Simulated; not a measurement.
# Au4In6Rb, PBE: a self-consistent calculation at fixed positions

Program: an electronic-structure code (development build), plane waves with its own PAW datasets. The cell is strained, with displaced atoms. It was generated, and needn't be a real material.

## Input

Lengths are in Å, energies in eV and positions fractional. Keys for the starting density, mixing and convergence are left out.

```yaml
crystal:
  lattice:
    - [8.370655, -0.024593, -0.107246]
    - [-4.206626, 6.694161, -0.033556]
    - [-0.059547, -0.055894, 4.683003]
  atoms:
    - { symbol: Au, position: [0.338521, 0.66962, 0.999017] }
    - { symbol: Au, position: [0.799644, 0.203827, 0.497573] }
    - { symbol: Au, position: [0.406008, 0.20687, 0.510272] }
    - { symbol: Au, position: [0.793765, 0.581933, 0.501535] }
    - { symbol: In, position: [0.20032, 0.802719, 0.503257] }
    - { symbol: In, position: [0.615581, 0.805593, 0.504041] }
    - { symbol: In, position: [0.187312, 0.384638, 0.495818] }
    - { symbol: In, position: [0.536889, 0.468607, 0.998395] }
    - { symbol: In, position: [0.930167, 0.467821, 0.999671] }
    - { symbol: In, position: [0.53377, 0.070598, 0.001583] }
    - { symbol: Rb, position: [0.999335, 0.999538, 0.99765] }
kpoints:
  mp_grid: { grid: [3, 3, 4], shift: [0.5, 0.5, 0.5] }
magnetization:
  spin_polarized: false
scf:
  occupations: { method: fermi_dirac }
  lower_state_search: "off"
hamiltonian:
  pseudopotentials: { kind: paw }
  xc: pbe
basis:
  ecutwfc: 420
```

## Result

- Free energy: -89454.4425 eV per cell, -8132.2220 eV per atom (its zero depends on the PAW datasets)
- Energy extrapolated to zero smearing: -89454.3814 eV per cell
- Valence electrons: 163
- k-points at the start of the run: 18
- Spin: not polarised

Electrons near each atom are the smooth valence density's integral over a sphere (radii in Å: Au 1.40, In 1.40, Rb 1.40). The spheres may overlap, only waves up to 11 Å⁻¹ are summed, and the values aren't ionic charges.

| Atom | Electrons |
|---|---|
| Au 1 | 17.89 |
| Au 2 | 17.88 |
| Au 3 | 17.86 |
| Au 4 | 17.84 |
| In 5 | 11.45 |
| In 6 | 11.46 |
| In 7 | 11.44 |
| In 8 | 11.44 |
| In 9 | 11.44 |
| In 10 | 11.46 |
| Rb 11 | 7.50 |

Long-wave Fourier components of the smooth valence density, as its integral over the cell times exp(-iG·r), in electrons:

| h k l | d, Å | Re | Im |
|---|---|---|---|
| 1 -1 0 | 7.113 | -18.8 | -3.76 |
| 1 0 0 | 7.071 | -18.6 | 4.84 |
| 0 1 0 | 6.680 | -19.2 | -4.96 |
| 0 0 1 | 4.681 | -24.6 | 1.32 |
| 2 -1 0 | 4.184 | -0.36 | 0.75 |
| 1 0 -1 | 3.967 | -8.08 | -11.3 |
| 1 -2 0 | 3.942 | 1.20 | 2.53 |
| 1 -1 -1 | 3.925 | -7.36 | 11.2 |
| 1 1 0 | 3.921 | 0.32 | -2.48 |
| 1 -1 1 | 3.895 | -4.96 | 12.3 |
| 0 1 -1 | 3.879 | -5.84 | 13.5 |
| 1 0 1 | 3.842 | -7.10 | -13.0 |
| 0 1 1 | 3.789 | -5.88 | 13.8 |
| 2 -2 0 | 3.557 | -9.44 | -17.3 |

This state isn't known to be the ground state.
